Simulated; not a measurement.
# I2Bi2Cd2Se4, a composed functional: a self-consistent calculation at fixed positions

Program: an electronic-structure code (development build), plane waves with its own PAW datasets. The cell is a crystal's, with a point defect. It was generated, and needn't be a real material.

## Input

Lengths are in Å, energies in eV and positions fractional. Keys for the starting density, mixing and convergence are left out.

```yaml
crystal:
  lattice:
    - [0.043577, 4.231303, -0.011297]
    - [6.987568, -2.044656, 0.078747]
    - [0.051587, 0.029093, -10.225691]
  atoms:
    - { symbol: I, position: [0.276976, 0.542857, 0.312428] }
    - { symbol: Bi, position: [0.704927, 0.421704, 0.685383] }
    - { symbol: Cd, position: [0.001234, 0.990549, 0.495583] }
    - { symbol: Cd, position: [0.019743, 0.028353, 0.987826] }
    - { symbol: Bi, position: [0.356626, 0.730155, 0.929732] }
    - { symbol: I, position: [0.632517, 0.278625, 0.065873] }
    - { symbol: Se, position: [0.963085, 0.839499, 0.258535] }
    - { symbol: Se, position: [0.078011, 0.159936, 0.739248] }
    - { symbol: Se, position: [0.338014, 0.721664, 0.552921] }
    - { symbol: Se, position: [0.581022, 0.278841, 0.436899] }
kpoints:
  mp_grid: { grid: [5, 3, 2], shift: [0.0, 0.0, 0.5] }
magnetization:
  spin_polarized: false
scf:
  occupations: { method: fermi_dirac, width: 0.0249 }
  lower_state_search: "off"
hamiltonian:
  pseudopotentials: { kind: paw }
  xc: { exchange: { b88: 0.84, rpbe: 0.16 }, correlation: lyp }
basis:
  ecutwfc: 420
```

## Result

- Free energy: -78352.1377 eV per cell, -7835.2138 eV per atom (its zero depends on the PAW datasets)
- Energy extrapolated to zero smearing: -78352.1320 eV per cell
- Valence electrons: 168
- k-points at the start of the run: 15
- Spin: not polarised

Electrons near each atom are the smooth valence density's integral over a sphere (radii in Å: I 1.40, Bi 1.40, Cd 1.40, Se 1.40). The spheres may overlap, only waves up to 11 Å⁻¹ are summed, and the values aren't ionic charges.

| Atom | Electrons |
|---|---|
| I 1 | 14.95 |
| Bi 2 | 12.67 |
| Cd 3 | 18.67 |
| Cd 4 | 18.74 |
| Bi 5 | 12.73 |
| I 6 | 15.12 |
| Se 7 | 14.85 |
| Se 8 | 15.01 |
| Se 9 | 14.90 |
| Se 10 | 14.92 |

Long-wave Fourier components of the smooth valence density, as its integral over the cell times exp(-iG·r), in electrons:

| h k l | d, Å | Re | Im |
|---|---|---|---|
| 0 0 1 | 10.226 | -14.9 | -2.53 |
| 0 1 0 | 7.008 | 16.5 | -6.21 |
| 0 1 -1 | 5.796 | -2.83 | -9.96 |
| 0 1 1 | 5.766 | 21.5 | -1.20 |
| 0 0 2 | 5.113 | 26.2 | 4.56 |
| 0 1 -2 | 4.141 | 35.0 | -3.30 |
| 0 1 2 | 4.120 | 18.3 | -0.20 |
| 1 0 0 | 4.073 | 17.6 | -11.0 |
| 1 -1 0 | 4.027 | 20.0 | -6.69 |
| 1 0 1 | 3.789 | 5.63 | 6.73 |
| 1 0 -1 | 3.779 | 1.42 | 3.22 |
| 1 -1 1 | 3.756 | -9.71 | 2.15 |
| 1 -1 -1 | 3.738 | 8.86 | 1.05 |
| 0 2 0 | 3.504 | -8.91 | 0.20 |

This state isn't known to be the ground state.
